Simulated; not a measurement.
# O, a composed functional: a self-consistent calculation at fixed positions

Program: an electronic-structure code (development build), plane waves with its own PAW datasets. The system is an isolated atom, molecule or cluster in a periodic box.

## Input

Lengths are in Å, energies in eV and positions fractional. Keys for the starting density, mixing and convergence are left out.

```yaml
crystal:
  lattice:
    - [9.068469, 0.0, 0.0]
    - [0.0, 9.40145, 0.0]
    - [0.0, 0.0, 8.275959]
  atoms:
    - { symbol: O, position: [0.192453, 0.281992, 0.388145] }
kpoints:
  mp_grid: { grid: [1, 1, 1], shift: [0.0, 0.0, 0.0] }
magnetization:
  spin_polarized: false
scf:
  occupations: { method: fermi_dirac, width: 0.03 }
  lower_state_search: "off"
hamiltonian:
  pseudopotentials: { kind: paw }
  xc: { exchange: r2scan, correlation: pbesol }
basis:
  ecutwfc: 500
```

## Result

- Free energy: -561.3717 eV per cell, -561.3717 eV per atom (its zero depends on the PAW datasets)
- Energy extrapolated to zero smearing: -561.3144 eV per cell
- Valence electrons: 6
- k-points at the start of the run: 1
- Spin: not polarised

Electrons near each atom are the smooth valence density's integral over a sphere (radii in Å: O 0.95). The spheres may overlap, only waves up to 11 Å⁻¹ are summed, and the values aren't ionic charges.

| Atom | Electrons |
|---|---|
| O 1 | 5.03 |

Long-wave Fourier components of the smooth valence density, as its integral over the cell times exp(-iG·r), in electrons:

| h k l | d, Å | Re | Im |
|---|---|---|---|
| 0 1 0 | 9.401 | -1.15 | -5.65 |
| 1 0 0 | 9.069 | 2.03 | -5.38 |
| 0 0 1 | 8.276 | -4.35 | -3.69 |
| 1 1 0 | 6.527 | -5.46 | -0.89 |
| 1 -1 0 | 6.527 | 4.68 | 2.95 |
| 0 1 1 | 6.212 | -2.64 | 4.81 |
| 0 1 -1 | 6.212 | 4.31 | 3.40 |
| 1 0 1 | 6.113 | -4.79 | 2.65 |
| 1 0 -1 | 6.113 | 1.83 | 5.16 |
| 1 1 1 | 5.125 | 3.43 | 4.01 |
| 1 1 -1 | 5.125 | 4.52 | -2.72 |
| 1 -1 1 | 5.125 | -1.58 | -5.03 |
| 1 -1 -1 | 5.125 | -5.22 | 0.74 |
| 0 2 0 | 4.701 | -4.74 | 2.02 |

This state isn't known to be the ground state.
